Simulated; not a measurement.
# Pd2Tl4, PBE0: a self-consistent calculation at fixed positions

Program: an electronic-structure code (development build), plane waves with its own PAW datasets. The cell matches entry 1524515 of the Crystallography Open Database, at 0.980 times its volume per atom.

## Input

Lengths are in Å, energies in eV and positions fractional. Keys for the starting density, mixing and convergence are left out.

```yaml
crystal:
  lattice:
    - [-3.333385, 3.333385, 2.854633]
    - [3.333385, -3.333385, 2.854633]
    - [3.333385, 3.333385, -2.854633]
  atoms:
    - { symbol: Pd, position: [0.25, 0.25, 0.0] }
    - { symbol: Pd, position: [0.75, 0.75, 0.0] }
    - { symbol: Tl, position: [0.6656, 0.1656, 0.8312] }
    - { symbol: Tl, position: [0.1656, 0.3344, 0.5] }
    - { symbol: Tl, position: [0.3344, 0.8344, 0.1688] }
    - { symbol: Tl, position: [0.8344, 0.6656, 0.5] }
kpoints:
  mp_grid: { grid: [3, 3, 2], shift: [0, 0, 0] }
magnetization:
  spin_polarized: false
scf:
  occupations: { method: fermi_dirac, width: 0.024 }
hamiltonian:
  pseudopotentials: { kind: paw }
  xc: pbe0
basis:
  ecutwfc: 420
```

## Result

The hybrid ran on the mesh above. Its free energy and density were then corrected to a 4×4×4 mesh, by adding the change that a PBE run showed between the two meshes.

- Free energy: -59729.2033 eV per cell, -9954.8672 eV per atom (its zero depends on the PAW datasets)
- Valence electrons: 88
- k-points at the start of the run: 8
- Spin: not polarised

Electrons near each atom are the smooth valence density's integral over a sphere (radii in Å: Pd 1.40, Tl 1.40). The spheres may overlap, only waves up to 11 Å⁻¹ are summed, and the values aren't ionic charges.

| Atom | Electrons |
|---|---|
| Pd 1 | 17.39 |
| Pd 2 | 17.39 |
| Tl 3 | 11.33 |
| Tl 4 | 11.33 |
| Tl 5 | 11.33 |
| Tl 6 | 11.33 |

Long-wave Fourier components of the smooth valence density, as its integral over the cell times exp(-iG·r), in electrons:

| h k l | d, Å | Re | Im |
|---|---|---|---|
| 0 0 1 | 4.714 | 20.0 | 0.00 |
| 1 -1 0 | 4.714 | 20.0 | 0.00 |
| 1 -1 1 | 3.333 | 10.3 | 0.00 |
| 1 -1 -1 | 3.333 | 10.3 | 0.00 |
| 1 1 -1 | 2.855 | 3.64 | 0.00 |
| 0 1 1 | 2.643 | 17.9 | 0.00 |
| 0 1 -2 | 2.643 | -17.9 | 0.00 |
| 1 0 1 | 2.643 | -17.9 | 0.00 |
| 1 0 -2 | 2.643 | 17.9 | 0.00 |
| 1 -2 0 | 2.643 | -17.9 | 0.00 |
| 1 -2 1 | 2.643 | 17.9 | 0.00 |
| 2 -1 0 | 2.643 | 17.9 | 0.00 |
| 2 -1 -1 | 2.643 | -17.9 | 0.00 |
| 0 2 -1 | 2.442 | -24.7 | 0.00 |

This state isn't known to be the ground state.
